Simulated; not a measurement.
# PdCoCl4, PBE: a self-consistent calculation at fixed positions

Program: an electronic-structure code (development build), plane waves with its own PAW datasets. The cell is a crystal's, with a point defect. It was generated, and needn't be a real material.

## Input

Lengths are in Å, energies in eV and positions fractional. Keys for the starting density, mixing and convergence are left out.

```yaml
crystal:
  lattice:
    - [3.775476, -0.026441, 0.004499]
    - [-0.023179, 3.326154, -0.013708]
    - [0.01299, -0.045146, 11.096412]
  atoms:
    - { symbol: Pd, position: [0.026636, 0.480902, 0.004679], spin: 1.0 }
    - { symbol: Co, position: [0.518409, 0.98111, 0.49753], spin: 3.0 }
    - { symbol: Cl, position: [0.184537, 0.011759, 0.134601], spin: 0.0 }
    - { symbol: Cl, position: [0.339513, 0.506202, 0.6344], spin: 0.0 }
    - { symbol: Cl, position: [0.66095, 0.498079, 0.37084], spin: 0.0 }
    - { symbol: Cl, position: [0.839228, 0.012099, 0.867447], spin: 0.0 }
kpoints:
  mp_grid: { grid: [5, 5, 2], shift: [0.0, 0.5, 0.0] }
magnetization:
  spin_polarized: true
scf:
  occupations: { method: fermi_dirac }
hamiltonian:
  pseudopotentials: { kind: paw }
  xc: pbe
basis:
  ecutwfc: 420
```

## Result

- Free energy: -16419.3305 eV per cell, -2736.5551 eV per atom (its zero depends on the PAW datasets)
- Energy extrapolated to zero smearing: -16419.2838 eV per cell
- Valence electrons: 63
- k-points at the start of the run: 26
- Spin: collinear
- Total spin moment of the cell: about 2.7 μB

Electrons near each atom are the smooth valence density's integral over a sphere (radii in Å: Pd 1.40, Co 1.39, Cl 1.28). The spheres may overlap, only waves up to 11 Å⁻¹ are summed, and the values aren't ionic charges. The spin moments are the program's own, from other spheres that don't overlap.

| Atom | Electrons | Spin moment, μB |
|---|---|---|
| Pd 1 | 17.40 | 0.00 |
| Co 2 | 16.37 | 2.27 |
| Cl 3 | 6.29 | 0.00 |
| Cl 4 | 6.21 | 0.13 |
| Cl 5 | 6.28 | 0.13 |
| Cl 6 | 6.22 | 0.00 |

Long-wave Fourier components of the smooth valence density, as its integral over the cell times exp(-iG·r), in electrons:

| h k l | d, Å | Re | Im |
|---|---|---|---|
| 0 0 1 | 11.096 | 0.73 | -0.66 |
| 0 0 2 | 5.548 | 28.5 | -0.41 |
| 1 0 0 | 3.775 | -1.11 | -0.95 |
| 0 0 3 | 3.699 | -0.48 | -2.02 |
| 1 0 1 | 3.576 | 31.7 | -3.79 |
| 1 0 -1 | 3.571 | 32.0 | -4.11 |
| 0 1 0 | 3.326 | 0.46 | -0.44 |
| 0 1 -1 | 3.193 | -14.4 | -3.49 |
| 0 1 1 | 3.179 | -14.7 | -3.41 |
| 1 0 2 | 3.124 | -13.7 | -0.83 |
| 1 0 -2 | 3.118 | 11.6 | 0.41 |
| 0 1 -2 | 2.863 | 0.70 | -0.88 |
| 0 1 2 | 2.842 | 0.82 | 1.18 |
| 0 0 4 | 2.774 | 10.6 | 0.03 |

This state isn't known to be the ground state.
